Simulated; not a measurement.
# Pd4Nd2, PBE: a self-consistent calculation at fixed positions

Program: an electronic-structure code (development build), plane waves with its own PAW datasets. The cell is a known structure type with other elements put in, then strained and with its atoms displaced. It was generated, and needn't be a real material.

## Input

Lengths are in Å, energies in eV and positions fractional. Keys for the starting density, mixing and convergence are left out.

```yaml
crystal:
  lattice:
    - [0.073649, 3.883412, 4.085527]
    - [3.777128, 0.040585, 4.118591]
    - [3.764497, 3.903845, 0.053216]
  atoms:
    - { symbol: Pd, position: [0.574597, 0.635692, 0.669736] }
    - { symbol: Pd, position: [0.162933, 0.567833, 0.639889] }
    - { symbol: Pd, position: [0.667161, 0.649704, 0.112174] }
    - { symbol: Pd, position: [0.613633, 0.140483, 0.647102] }
    - { symbol: Nd, position: [0.031835, 0.953027, 0.950242] }
    - { symbol: Nd, position: [0.260339, 0.243767, 0.258651] }
kpoints:
  mp_grid: { grid: [4, 4, 4], shift: [0.0, 0.5, 0.5] }
magnetization:
  spin_polarized: false
scf:
  occupations: { method: fermi_dirac }
  lower_state_search: "off"
hamiltonian:
  pseudopotentials: { kind: paw }
  xc: pbe
basis:
  ecutwfc: 420
```

## Result

- Free energy: -42553.5720 eV per cell, -7092.2620 eV per atom (its zero depends on the PAW datasets)
- Energy extrapolated to zero smearing: -42552.9912 eV per cell
- Valence electrons: 100
- k-points at the start of the run: 32
- Spin: not polarised

Electrons near each atom are the smooth valence density's integral over a sphere (radii in Å: Pd 1.40, Nd 1.40). The spheres may overlap, only waves up to 11 Å⁻¹ are summed, and the values aren't ionic charges.

| Atom | Electrons |
|---|---|
| Pd 1 | 17.42 |
| Pd 2 | 17.49 |
| Pd 3 | 17.36 |
| Pd 4 | 17.46 |
| Nd 5 | 11.71 |
| Nd 6 | 11.61 |

Long-wave Fourier components of the smooth valence density, as its integral over the cell times exp(-iG·r), in electrons:

| h k l | d, Å | Re | Im |
|---|---|---|---|
| 1 1 1 | 4.553 | -15.1 | -2.05 |
| 0 1 0 | 4.488 | -12.8 | 10.9 |
| 0 0 1 | 4.473 | -5.52 | 19.8 |
| 1 0 0 | 4.437 | -15.1 | 4.99 |
| 1 1 0 | 4.075 | -3.66 | 2.64 |
| 1 0 1 | 3.873 | 6.59 | 1.07 |
| 0 1 1 | 3.733 | 1.58 | 5.80 |
| 2 1 1 | 2.814 | 10.5 | -7.79 |
| 0 1 -1 | 2.800 | 10.7 | 9.67 |
| 1 2 1 | 2.783 | 8.67 | 6.45 |
| 1 0 -1 | 2.723 | 9.24 | 10.6 |
| 1 1 2 | 2.709 | 10.2 | 5.18 |
| 1 -1 0 | 2.667 | 11.4 | 3.74 |
| 2 2 1 | 2.447 | 24.7 | -11.7 |

This state isn't known to be the ground state.
